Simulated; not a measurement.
# H7In2Ge2, PBE: a self-consistent calculation at fixed positions

Program: an electronic-structure code (development build), plane waves with its own PAW datasets. The cell is a known structure type with other elements put in, then strained and with its atoms displaced. It was generated, and needn't be a real material.

## Input

Lengths are in Å, energies in eV and positions fractional. Keys for the starting density, mixing and convergence are left out.

```yaml
crystal:
  lattice:
    - [-3.225826, 0.007933, 4.270894]
    - [0.996469, -4.710356, -0.010967]
    - [3.222558, 0.011285, 4.268424]
  atoms:
    - { symbol: H, position: [0.988542, 0.992072, 0.025968] }
    - { symbol: H, position: [0.597069, 0.802862, 0.397082] }
    - { symbol: H, position: [0.393989, 0.201342, 0.600688] }
    - { symbol: H, position: [0.921164, 0.317743, 0.389459] }
    - { symbol: H, position: [0.384762, 0.717048, 0.936594] }
    - { symbol: H, position: [0.079167, 0.748255, 0.605795] }
    - { symbol: H, position: [0.592097, 0.30328, 0.090616] }
    - { symbol: In, position: [0.31907, 0.495467, 0.300335] }
    - { symbol: In, position: [0.685686, 0.506726, 0.704762] }
    - { symbol: Ge, position: [0.767718, 0.100483, 0.239486] }
    - { symbol: Ge, position: [0.228149, 0.915464, 0.773898] }
kpoints:
  mp_grid: { grid: [4, 4, 4], shift: [0.5, 0.0, 0.5] }
magnetization:
  spin_polarized: false
scf:
  occupations: { method: fermi_dirac }
  lower_state_search: "off"
hamiltonian:
  pseudopotentials: { kind: paw }
  xc: pbe
basis:
  ecutwfc: 420
```

## Result

- Free energy: -19890.0680 eV per cell, -1808.1880 eV per atom (its zero depends on the PAW datasets)
- Energy extrapolated to zero smearing: -19890.0314 eV per cell
- Valence electrons: 61
- k-points at the start of the run: 32
- Spin: not polarised

Electrons near each atom are the smooth valence density's integral over a sphere (radii in Å: H 0.66, In 1.40, Ge 1.40). The spheres may overlap, only waves up to 11 Å⁻¹ are summed, and the values aren't ionic charges.

| Atom | Electrons |
|---|---|
| H 1 | 0.73 |
| H 2 | 0.68 |
| H 3 | 0.70 |
| H 4 | 0.67 |
| H 5 | 0.68 |
| H 6 | 0.68 |
| H 7 | 0.68 |
| In 8 | 11.54 |
| In 9 | 11.49 |
| Ge 10 | 13.36 |
| Ge 11 | 13.39 |

Long-wave Fourier components of the smooth valence density, as its integral over the cell times exp(-iG·r), in electrons:

| h k l | d, Å | Re | Im |
|---|---|---|---|
| 0 0 1 | 5.075 | -3.97 | -0.32 |
| 1 0 0 | 5.074 | -5.91 | 0.09 |
| 0 1 0 | 4.711 | -0.08 | -0.69 |
| 1 0 1 | 4.270 | 9.35 | -0.23 |
| 1 -1 0 | 3.785 | -1.96 | -0.91 |
| 0 1 1 | 3.774 | -5.56 | 1.00 |
| 0 1 -1 | 3.202 | 19.0 | -0.12 |
| 1 1 0 | 3.194 | 20.0 | -0.62 |
| 1 -1 1 | 3.171 | 29.9 | 0.26 |
| 1 1 1 | 3.156 | 30.1 | -1.67 |
| 1 0 -1 | 3.155 | -5.34 | -1.07 |
| 1 -1 -1 | 2.914 | -32.6 | -1.89 |
| 1 0 2 | 2.595 | 12.1 | -0.87 |
| 2 0 1 | 2.594 | 13.9 | -0.68 |

This state isn't known to be the ground state.
